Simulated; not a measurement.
# Ir2P, r2SCAN: a self-consistent calculation at fixed positions

Program: an electronic-structure code (development build), plane waves with its own PAW datasets. The cell is a slab in vacuum. It was generated, and needn't be a real material.

## Input

Lengths are in Å, energies in eV and positions fractional. Keys for the starting density, mixing and convergence are left out.

```yaml
crystal:
  lattice:
    - [3.904048, 0.0, 0.0]
    - [1.925393, 3.464834, 0.0]
    - [0.0, 0.0, 18.67116443]
  atoms:
    - { symbol: Ir, position: [0.520826, 0.548805, 0.54475255] }
    - { symbol: Ir, position: [0.812093, 0.842406, 0.45524745] }
    - { symbol: P, position: [0.182976, 0.186926, 0.50911297] }
kpoints:
  mp_grid: { grid: [5, 5, 1], shift: [0.5, 0.0, 0.0] }
magnetization:
  spin_polarized: false
scf:
  occupations: { method: fermi_dirac }
  lower_state_search: "off"
hamiltonian:
  pseudopotentials: { kind: paw }
  xc: r2scan
efield:
  axis: 3
  dipole_correction: true
  amplitude: 0.232
basis:
  ecutwfc: 500
```

## Result

- Free energy: -24653.5156 eV per cell, -8217.8385 eV per atom (its zero depends on the PAW datasets)
- Energy extrapolated to zero smearing: -24653.4596 eV per cell
- Valence electrons: 39
- k-points at the start of the run: 13
- Spin: not polarised

Electrons near each atom are the smooth valence density's integral over a sphere (radii in Å: Ir 1.40, P 1.39). The spheres may overlap, only waves up to 11 Å⁻¹ are summed, and the values aren't ionic charges.

| Atom | Electrons |
|---|---|
| Ir 1 | 16.02 |
| Ir 2 | 15.87 |
| P 3 | 5.14 |

Long-wave Fourier components of the smooth valence density, as its integral over the cell times exp(-iG·r), in electrons:

| h k l | d, Å | Re | Im |
|---|---|---|---|
| 0 0 1 | 18.671 | -37.0 | 0.26 |
| 0 0 2 | 9.336 | 31.5 | -0.48 |
| 0 0 3 | 6.224 | -23.6 | 0.65 |
| 0 0 4 | 4.668 | 14.9 | -0.72 |
| 0 0 5 | 3.734 | -6.55 | 0.71 |
| 0 1 0 | 3.465 | -3.68 | 10.8 |
| 1 0 0 | 3.413 | -5.93 | 9.76 |
| 0 1 1 | 3.407 | 5.20 | -14.7 |
| 0 1 -1 | 3.407 | 1.75 | -5.66 |
| 1 1 0 | 3.390 | 2.19 | 2.76 |
| 1 0 1 | 3.357 | 8.11 | -13.3 |
| 1 0 -1 | 3.357 | 3.11 | -5.17 |
| 1 1 1 | 3.336 | 1.80 | 1.75 |
| 1 1 -1 | 3.336 | -5.92 | -6.96 |

This state isn't known to be the ground state.
